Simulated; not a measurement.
# Au2Bi2As2O10, a composed functional: a self-consistent calculation at fixed positions

Program: an electronic-structure code (development build), plane waves with its own PAW datasets. The cell is a known structure type with other elements put in, at an estimated volume, with no exact symmetry. It was generated, and needn't be a real material.

## Input

Lengths are in Å, energies in eV and positions fractional. Keys for the starting density, mixing and convergence are left out.

```yaml
crystal:
  lattice:
    - [6.90713169, 0.12424818, -0.09899919]
    - [-2.41848236, 6.54142568, -0.02851728]
    - [-0.61433315, -2.01381041, 5.07695791]
  atoms:
    - { symbol: Au, position: [0.368387, 0.745158, 0.834918] }
    - { symbol: Au, position: [0.642646, 0.248269, 0.161598] }
    - { symbol: Bi, position: [0.224506, 0.968837, 0.401046] }
    - { symbol: Bi, position: [0.764229, 0.04992, 0.591229] }
    - { symbol: As, position: [0.187389, 0.399505, 0.165194] }
    - { symbol: As, position: [0.821026, 0.59776, 0.822305] }
    - { symbol: O, position: [0.500839, 0.051422, 0.776975] }
    - { symbol: O, position: [0.493748, 0.943392, 0.224459] }
    - { symbol: O, position: [0.219847, 0.627914, 0.409336] }
    - { symbol: O, position: [0.777312, 0.371127, 0.584304] }
    - { symbol: O, position: [0.242832, 0.420962, 0.852763] }
    - { symbol: O, position: [0.769398, 0.578846, 0.123638] }
    - { symbol: O, position: [0.914412, 0.207389, 0.103442] }
    - { symbol: O, position: [0.074474, 0.779487, 0.894539] }
    - { symbol: O, position: [0.339627, 0.280538, 0.256634] }
    - { symbol: O, position: [0.638952, 0.730611, 0.733046] }
kpoints:
  mp_grid: { grid: [3, 3, 4], shift: [0.5, 0.0, 0.5] }
magnetization:
  spin_polarized: false
scf:
  occupations: { method: cold, width: 0.1266 }
  lower_state_search: "off"
hamiltonian:
  pseudopotentials: { kind: paw }
  xc: { exchange: r2scan, correlation: pbesol }
basis:
  ecutwfc: 500
```

## Result

- Free energy: -66631.0306 eV per cell, -4164.4394 eV per atom (its zero depends on the PAW datasets)
- Energy extrapolated to zero smearing: -66631.0316 eV per cell
- Valence electrons: 158
- k-points at the start of the run: 18
- Spin: not polarised

Electrons near each atom are the smooth valence density's integral over a sphere (radii in Å: Au 1.40, Bi 1.40, As 1.40, O 0.95). The spheres may overlap, only waves up to 11 Å⁻¹ are summed, and the values aren't ionic charges.

| Atom | Electrons |
|---|---|
| Au 1 | 18.06 |
| Au 2 | 18.05 |
| Bi 3 | 12.50 |
| Bi 4 | 12.61 |
| As 5 | 16.18 |
| As 6 | 16.28 |
| O 7 | 5.72 |
| O 8 | 5.72 |
| O 9 | 5.86 |
| O 10 | 5.95 |
| O 11 | 5.63 |
| O 12 | 5.68 |
| O 13 | 5.73 |
| O 14 | 5.80 |
| O 15 | 5.84 |
| O 16 | 5.69 |

Long-wave Fourier components of the smooth valence density, as its integral over the cell times exp(-iG·r), in electrons:

| h k l | d, Å | Re | Im |
|---|---|---|---|
| 1 0 0 | 6.298 | -13.1 | 0.30 |
| 0 1 0 | 6.101 | -4.31 | -1.26 |
| 1 -1 0 | 5.623 | -30.7 | 1.72 |
| 0 0 1 | 5.048 | 16.9 | 0.49 |
| 0 1 -1 | 4.898 | 18.0 | 2.08 |
| 1 0 -1 | 4.559 | 12.1 | 1.12 |
| 1 -1 1 | 3.991 | -8.11 | -0.40 |
| 1 1 -1 | 3.753 | -20.2 | 1.50 |
| 1 1 0 | 3.713 | -0.59 | 0.17 |
| 1 -1 -1 | 3.559 | 5.20 | 0.86 |
| 1 0 1 | 3.518 | -14.9 | -1.26 |
| 2 -1 0 | 3.394 | 35.1 | -7.84 |
| 0 1 1 | 3.323 | -53.2 | -1.22 |
| 1 -2 0 | 3.300 | -17.0 | -0.23 |

This state isn't known to be the ground state.
